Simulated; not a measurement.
# K2F6Co2, r2SCAN: a self-consistent calculation at fixed positions

Program: an electronic-structure code (development build), plane waves with its own PAW datasets. The cell is a known structure type with other elements put in, at an estimated volume. It was generated, and needn't be a real material.

## Input

Lengths are in Å, energies in eV and positions fractional. Keys for the starting density, mixing and convergence are left out.

```yaml
crystal:
  lattice:
    - [-2.921538, 2.921538, 3.909967]
    - [2.921538, -2.921538, 3.909967]
    - [2.921538, 2.921538, -3.909967]
  atoms:
    - { symbol: K, position: [0.0, 0.0, 0.0] }
    - { symbol: K, position: [0.5, 0.5, 0.0] }
    - { symbol: F, position: [0.72768, 0.22768, 0.95536] }
    - { symbol: F, position: [0.22768, 0.27232, 0.5] }
    - { symbol: F, position: [0.27232, 0.77232, 0.04464] }
    - { symbol: F, position: [0.77232, 0.72768, 0.5] }
    - { symbol: Co, position: [0.5, 0.0, 0.5] }
    - { symbol: Co, position: [0.0, 0.5, 0.5] }
    - { symbol: F, position: [0.75, 0.25, 0.5] }
    - { symbol: F, position: [0.25, 0.75, 0.5] }
kpoints:
  mp_grid: { grid: [4, 4, 4], shift: [0.0, 0.0, 0.0] }
magnetization:
  spin_polarized: false
scf:
  occupations: { method: fermi_dirac }
  lower_state_search: "off"
hamiltonian:
  pseudopotentials: { kind: paw }
  xc: r2scan
basis:
  ecutwfc: 500
```

## Result

- Free energy: -18204.8999 eV per cell, -1820.4900 eV per atom (its zero depends on the PAW datasets)
- Energy extrapolated to zero smearing: -18204.8118 eV per cell
- Valence electrons: 94
- k-points at the start of the run: 13
- Spin: not polarised

Electrons near each atom are the smooth valence density's integral over a sphere (radii in Å: K 1.40, F 0.96, Co 1.39). The spheres may overlap, only waves up to 11 Å⁻¹ are summed, and the values aren't ionic charges.

| Atom | Electrons |
|---|---|
| K 1 | 8.56 |
| K 2 | 8.56 |
| F 3 | 6.84 |
| F 4 | 6.84 |
| F 5 | 6.84 |
| F 6 | 6.84 |
| Co 7 | 16.92 |
| Co 8 | 16.92 |
| F 9 | 6.74 |
| F 10 | 6.74 |

Long-wave Fourier components of the smooth valence density, as the integral over the cell of the density times exp(-iG·r), in electrons:

| h k l | d, Å | Re | Im |
|---|---|---|---|
| 1 -1 0 | 4.132 | -28.3 | 0.00 |
| 0 0 1 | 4.132 | -28.3 | 0.00 |
| 1 1 -1 | 3.910 | 52.5 | 0.00 |
| 1 -1 -1 | 2.921 | 24.4 | 0.00 |
| 1 -1 1 | 2.921 | 24.4 | 0.00 |
| 0 2 -1 | 2.840 | -4.18 | 0.00 |
| 1 1 0 | 2.840 | -4.18 | 0.00 |
| 1 1 -2 | 2.840 | -4.18 | 0.00 |
| 2 0 -1 | 2.840 | -4.18 | 0.00 |
| 2 -1 0 | 2.478 | 5.37 | 0.00 |
| 2 -1 -1 | 2.478 | -5.37 | 0.00 |
| 0 1 1 | 2.478 | 5.37 | 0.00 |
| 0 1 -2 | 2.478 | -5.37 | 0.00 |
| 1 0 1 | 2.478 | -5.37 | 0.00 |

This state isn't known to be the ground state. Spin polarisation was switched off, and a magnetic state may lie much lower.
